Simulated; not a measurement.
# Ru2B2Gd2, PBE: a self-consistent calculation at fixed positions

Program: an electronic-structure code (development build), plane waves with its own PAW datasets. The cell is a known structure type with other elements put in, at an estimated volume. It was generated, and needn't be a real material.

## Input

Lengths are in Å, energies in eV and positions fractional. Keys for the starting density, mixing and convergence are left out.

```yaml
crystal:
  lattice:
    - [3.976301, 0.0, 0.0]
    - [0.0, 3.976301, 0.0]
    - [0.0, 0.0, 6.275561]
  atoms:
    - { symbol: Ru, position: [0.75, 0.25, 0.0] }
    - { symbol: Ru, position: [0.25, 0.75, 0.0] }
    - { symbol: B, position: [0.25, 0.25, 0.175] }
    - { symbol: B, position: [0.75, 0.75, 0.825] }
    - { symbol: Gd, position: [0.25, 0.25, 0.679] }
    - { symbol: Gd, position: [0.75, 0.75, 0.321] }
kpoints:
  mp_grid: { grid: [5, 5, 3], shift: [0.5, 0.5, 0.0] }
magnetization:
  spin_polarized: false
scf:
  occupations: { method: fermi_dirac }
  lower_state_search: "off"
hamiltonian:
  pseudopotentials: { kind: paw }
  xc: pbe
basis:
  ecutwfc: 420
```

## Result

- Free energy: -30721.6570 eV per cell, -5120.2762 eV per atom (its zero depends on the PAW datasets)
- Energy extrapolated to zero smearing: -30720.8753 eV per cell
- Valence electrons: 74
- k-points at the start of the run: 12
- Spin: not polarised

Electrons near each atom are the smooth valence density's integral over a sphere (radii in Å: Ru 1.40, B 1.15, Gd 1.40). The spheres may overlap, only waves up to 11 Å⁻¹ are summed, and the values aren't ionic charges.

| Atom | Electrons |
|---|---|
| Ru 1 | 15.50 |
| Ru 2 | 15.50 |
| B 3 | 2.76 |
| B 4 | 2.76 |
| Gd 5 | 16.00 |
| Gd 6 | 16.00 |

Long-wave Fourier components of the smooth valence density, as its integral over the cell times exp(-iG·r), in electrons:

| h k l | d, Å | Re | Im |
|---|---|---|---|
| 0 0 1 | 6.276 | 17.3 | 0.00 |
| 0 1 1 | 3.359 | 17.9 | 0.00 |
| 0 1 -1 | 3.359 | -17.9 | 0.00 |
| 1 0 1 | 3.359 | 17.9 | 0.00 |
| 1 0 -1 | 3.359 | -17.9 | 0.00 |
| 0 0 2 | 3.138 | 4.37 | 0.00 |
| 1 1 0 | 2.812 | -4.23 | 0.00 |
| 1 -1 0 | 2.812 | 4.23 | 0.00 |
| 1 1 1 | 2.566 | 23.4 | 0.00 |
| 1 1 -1 | 2.566 | 23.4 | 0.00 |
| 1 -1 1 | 2.566 | -23.4 | 0.00 |
| 1 -1 -1 | 2.566 | -23.4 | 0.00 |
| 0 1 2 | 2.463 | -14.9 | 0.00 |
| 0 1 -2 | 2.463 | 14.9 | 0.00 |

This state isn't known to be the ground state.
